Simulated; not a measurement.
# BaF6Cr, PBE with spin-orbit coupling: a self-consistent calculation at fixed positions

Program: an electronic-structure code (development build), plane waves with its own PAW datasets. The cell is strained, with displaced atoms. It was generated, and needn't be a real material.

## Input

Lengths are in Å, energies in eV and positions fractional. Keys for the starting density, mixing and convergence are left out.

```yaml
crystal:
  lattice:
    - [3.569706, 2.225278, 2.429699]
    - [-3.616662, 2.159489, 2.560518]
    - [-0.080453, -4.301433, 2.421009]
  atoms:
    - { symbol: Ba, position: [0.496437, 0.498626, 0.494463] }
    - { symbol: F, position: [0.248526, 0.902027, 0.259573] }
    - { symbol: F, position: [0.273035, 0.2534, 0.905993] }
    - { symbol: F, position: [0.909135, 0.262012, 0.264524] }
    - { symbol: F, position: [0.731913, 0.102478, 0.731774] }
    - { symbol: F, position: [0.093423, 0.738505, 0.739057] }
    - { symbol: F, position: [0.753375, 0.743188, 0.102787] }
    - { symbol: Cr, position: [0.00941, 0.996458, 0.999585], spin: 3, spin_axis: [0.09543, 0.97912, -0.17948] }
kpoints:
  mp_grid: { grid: [4, 4, 4], shift: [0.0, 0.0, 0.5] }
magnetization:
  noncollinear: true
  spin_orbit: true
scf:
  occupations: { method: fermi_dirac }
hamiltonian:
  pseudopotentials: { kind: paw_fr }
  xc: pbe
total_charge: 1
basis:
  ecutwfc: 420
```

## Result

- Free energy: -14194.5552 eV per cell, -1774.3194 eV per atom (its zero depends on the PAW datasets)
- Energy extrapolated to zero smearing: -14194.4797 eV per cell
- Valence electrons: 65
- k-points at the start of the run: 64
- Spin: spinor wavefunctions
- Total spin moment of the cell: about (0.1, 1.0, -0.2) μB

Electrons near each atom are the smooth valence density's integral over a sphere (radii in Å: Ba 1.40, F 0.96, Cr 1.40). The spheres may overlap, only waves up to 11 Å⁻¹ are summed, and the values aren't ionic charges. The spin moments are the program's own, under a smooth weight round each atom that overlaps its neighbours', so an atom can show some of a neighbour's spin and they needn't add up to the total.

| Atom | Electrons | Spin moment (x, y, z), μB |
|---|---|---|
| Ba 1 | 7.25 | 0.00, 0.00, 0.00 |
| F 2 | 6.69 | 0.01, 0.10, -0.02 |
| F 3 | 6.62 | 0.01, 0.05, -0.01 |
| F 4 | 6.63 | 0.01, 0.04, -0.01 |
| F 5 | 6.63 | 0.00, 0.04, -0.01 |
| F 6 | 6.64 | 0.01, 0.07, -0.01 |
| F 7 | 6.63 | 0.01, 0.05, -0.01 |
| Cr 8 | 15.01 | 0.09, 0.96, -0.18 |

Long-wave Fourier components of the smooth valence density, as its integral over the cell times exp(-iG·r), in electrons:

| h k l | d, Å | Re | Im |
|---|---|---|---|
| 0 1 0 | 4.872 | 14.1 | 0.00 |
| 0 0 1 | 4.827 | 13.4 | -0.47 |
| 1 0 0 | 4.767 | 14.3 | -0.80 |
| 1 0 -1 | 3.738 | 12.0 | 0.13 |
| 0 1 -1 | 3.677 | 11.7 | 0.21 |
| 1 -1 0 | 3.591 | 11.6 | -2.32 |
| 1 1 0 | 3.249 | 13.8 | 0.84 |
| 0 1 1 | 3.225 | 14.2 | 0.55 |
| 1 0 1 | 3.127 | 13.1 | -2.06 |
| 1 1 -1 | 2.998 | 14.9 | 0.20 |
| 1 -1 -1 | 2.934 | 14.9 | -0.86 |
| 1 -1 1 | 2.831 | 15.6 | -2.87 |
| 1 1 1 | 2.469 | -19.8 | -0.04 |
| 0 2 0 | 2.436 | -6.04 | 0.14 |

This state isn't known to be the ground state.
